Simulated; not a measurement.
# F8Ba2Ir2, r2SCAN: a self-consistent calculation at fixed positions

Program: an electronic-structure code (development build), plane waves with its own PAW datasets. The cell is a known structure type with other elements put in, at an estimated volume. It was generated, and needn't be a real material.

## Input

Lengths are in Å, energies in eV and positions fractional. Keys for the starting density, mixing and convergence are left out.

```yaml
crystal:
  lattice:
    - [4.5545, 0.0, 0.0]
    - [2.27725, -7.10852, 0.0]
    - [0.0, 0.0, -5.648353]
  atoms:
    - { symbol: F, position: [0.9321, 0.1358, 0.965] }
    - { symbol: F, position: [0.0679, 0.8642, 0.465] }
    - { symbol: F, position: [0.4812, 0.0376, 0.6635] }
    - { symbol: F, position: [0.5188, 0.9624, 0.1635] }
    - { symbol: F, position: [0.302, 0.396, 0.7573] }
    - { symbol: F, position: [0.698, 0.604, 0.2573] }
    - { symbol: F, position: [0.3291, 0.3418, 0.245] }
    - { symbol: F, position: [0.6709, 0.6582, 0.745] }
    - { symbol: Ba, position: [0.137, 0.726, 0.0] }
    - { symbol: Ba, position: [0.863, 0.274, 0.5] }
    - { symbol: Ir, position: [0.4074, 0.1852, 0.9761], spin: 1.0 }
    - { symbol: Ir, position: [0.5926, 0.8148, 0.4761], spin: -1.0 }
kpoints:
  mp_grid: { grid: [4, 3, 3], shift: [0.0, 0.0, 0.5] }
magnetization:
  spin_polarized: true
scf:
  occupations: { method: fermi_dirac }
hamiltonian:
  pseudopotentials: { kind: paw }
  xc: r2scan
basis:
  ecutwfc: 500
```

## Result

- Free energy: -42309.3815 eV per cell, -3525.7818 eV per atom (its zero depends on the PAW datasets)
- Energy extrapolated to zero smearing: -42309.3731 eV per cell
- Valence electrons: 110
- k-points at the start of the run: 19
- Spin: collinear
- Total spin moment of the cell: about 0.0 μB

Electrons near each atom are the smooth valence density's integral over a sphere (radii in Å: F 0.96, Ba 1.40, Ir 1.40). The spheres may overlap, only waves up to 11 Å⁻¹ are summed, and the values aren't ionic charges. The spin moments are the program's own, from other spheres that don't overlap.

| Atom | Electrons | Spin moment, μB |
|---|---|---|
| F 1 | 6.70 | 0.08 |
| F 2 | 6.70 | -0.08 |
| F 3 | 6.85 | 0.00 |
| F 4 | 6.85 | 0.00 |
| F 5 | 6.79 | 0.00 |
| F 6 | 6.79 | 0.00 |
| F 7 | 6.82 | 0.00 |
| F 8 | 6.82 | 0.00 |
| Ba 9 | 7.29 | 0.00 |
| Ba 10 | 7.29 | 0.00 |
| Ir 11 | 16.49 | 0.23 |
| Ir 12 | 16.49 | -0.23 |

Long-wave Fourier components of the smooth valence density, as its integral over the cell times exp(-iG·r), in electrons:

| h k l | d, Å | Re | Im |
|---|---|---|---|
| 0 1 0 | 7.109 | 13.6 | 0.00 |
| 0 1 1 | 4.422 | 5.31 | -20.9 |
| 0 1 -1 | 4.422 | -5.31 | -20.9 |
| 1 0 0 | 4.337 | -25.0 | 0.00 |
| 1 1 0 | 4.337 | -25.0 | 0.00 |
| 0 2 0 | 3.554 | -17.1 | 0.00 |
| 1 0 1 | 3.440 | 2.76 | -13.9 |
| 1 0 -1 | 3.440 | -2.76 | -13.9 |
| 1 1 1 | 3.440 | -2.76 | 13.9 |
| 1 1 -1 | 3.440 | 2.76 | 13.9 |
| 1 2 0 | 3.284 | 10.6 | 0.00 |
| 1 -1 0 | 3.284 | 10.6 | 0.00 |
| 0 2 1 | 3.008 | 8.33 | -23.8 |
| 0 2 -1 | 3.008 | -8.33 | -23.8 |

This state isn't known to be the ground state.
